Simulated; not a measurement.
# Se2K3NaO8, PBE: a self-consistent calculation at fixed positions

Program: an electronic-structure code (development build), plane waves with its own PAW datasets. The cell is strained, with displaced atoms. It was generated, and needn't be a real material.

## Input

Lengths are in Å, energies in eV and positions fractional. Keys for the starting density, mixing and convergence are left out.

```yaml
crystal:
  lattice:
    - [6.01381, -0.091373, -0.066721]
    - [-3.086037, 5.193064, 0.10703]
    - [-0.085316, 0.108774, 7.756639]
  atoms:
    - { symbol: Se, position: [0.344555, 0.663153, 0.271753] }
    - { symbol: Se, position: [0.672648, 0.329857, 0.727785] }
    - { symbol: K, position: [0.3281, 0.652373, 0.822777] }
    - { symbol: K, position: [0.680455, 0.3413, 0.166979] }
    - { symbol: K, position: [0.999817, 0.003677, 0.503222] }
    - { symbol: Na, position: [0.990922, 0.985087, 0.005647] }
    - { symbol: O, position: [0.327789, 0.675184, 0.475683] }
    - { symbol: O, position: [0.653186, 0.340325, 0.516849] }
    - { symbol: O, position: [0.18727, 0.374917, 0.195353] }
    - { symbol: O, position: [0.62369, 0.811864, 0.195564] }
    - { symbol: O, position: [0.179311, 0.817335, 0.201981] }
    - { symbol: O, position: [0.353874, 0.178433, 0.802642] }
    - { symbol: O, position: [0.804583, 0.63124, 0.803248] }
    - { symbol: O, position: [0.815965, 0.181115, 0.809076] }
kpoints:
  mp_grid: { grid: [4, 4, 3], shift: [0.0, 0.0, 0.5] }
magnetization:
  spin_polarized: false
scf:
  occupations: { method: fermi_dirac }
  lower_state_search: "off"
hamiltonian:
  pseudopotentials: { kind: paw }
  xc: pbe
basis:
  ecutwfc: 420
```

## Result

- Free energy: -21576.3332 eV per cell, -1541.1667 eV per atom (its zero depends on the PAW datasets)
- Energy extrapolated to zero smearing: -21576.3332 eV per cell
- Valence electrons: 116
- k-points at the start of the run: 26
- Spin: not polarised

Electrons near each atom are the smooth valence density's integral over a sphere (radii in Å: Se 1.40, K 1.40, Na 1.40, O 0.95). The spheres may overlap, only waves up to 11 Å⁻¹ are summed, and the values aren't ionic charges.

| Atom | Electrons |
|---|---|
| Se 1 | 18.79 |
| Se 2 | 17.91 |
| K 3 | 7.82 |
| K 4 | 7.82 |
| K 5 | 7.79 |
| Na 6 | 8.29 |
| O 7 | 5.84 |
| O 8 | 5.75 |
| O 9 | 5.83 |
| O 10 | 5.93 |
| O 11 | 5.69 |
| O 12 | 5.68 |
| O 13 | 5.74 |
| O 14 | 5.77 |

Long-wave Fourier components of the smooth valence density, as its integral over the cell times exp(-iG·r), in electrons:

| h k l | d, Å | Re | Im |
|---|---|---|---|
| 0 0 1 | 7.753 | 3.84 | -0.28 |
| 1 -1 0 | 5.259 | -8.36 | 0.79 |
| 0 1 0 | 5.144 | -10.5 | 0.75 |
| 1 0 0 | 5.123 | -9.63 | 0.52 |
| 1 -1 -1 | 4.421 | -18.3 | 0.56 |
| 0 1 1 | 4.342 | 29.3 | 0.61 |
| 1 -1 1 | 4.287 | 28.8 | -0.01 |
| 1 0 -1 | 4.283 | 29.1 | 0.44 |
| 1 0 1 | 4.266 | -17.2 | 1.90 |
| 0 1 -1 | 4.232 | -19.3 | -0.37 |
| 0 0 2 | 3.877 | -30.6 | -0.44 |
| 1 -1 -2 | 3.171 | 28.0 | -1.70 |
| 0 1 2 | 3.138 | 12.2 | -0.43 |
| 1 0 -2 | 3.098 | 11.1 | 1.39 |

This state isn't known to be the ground state.
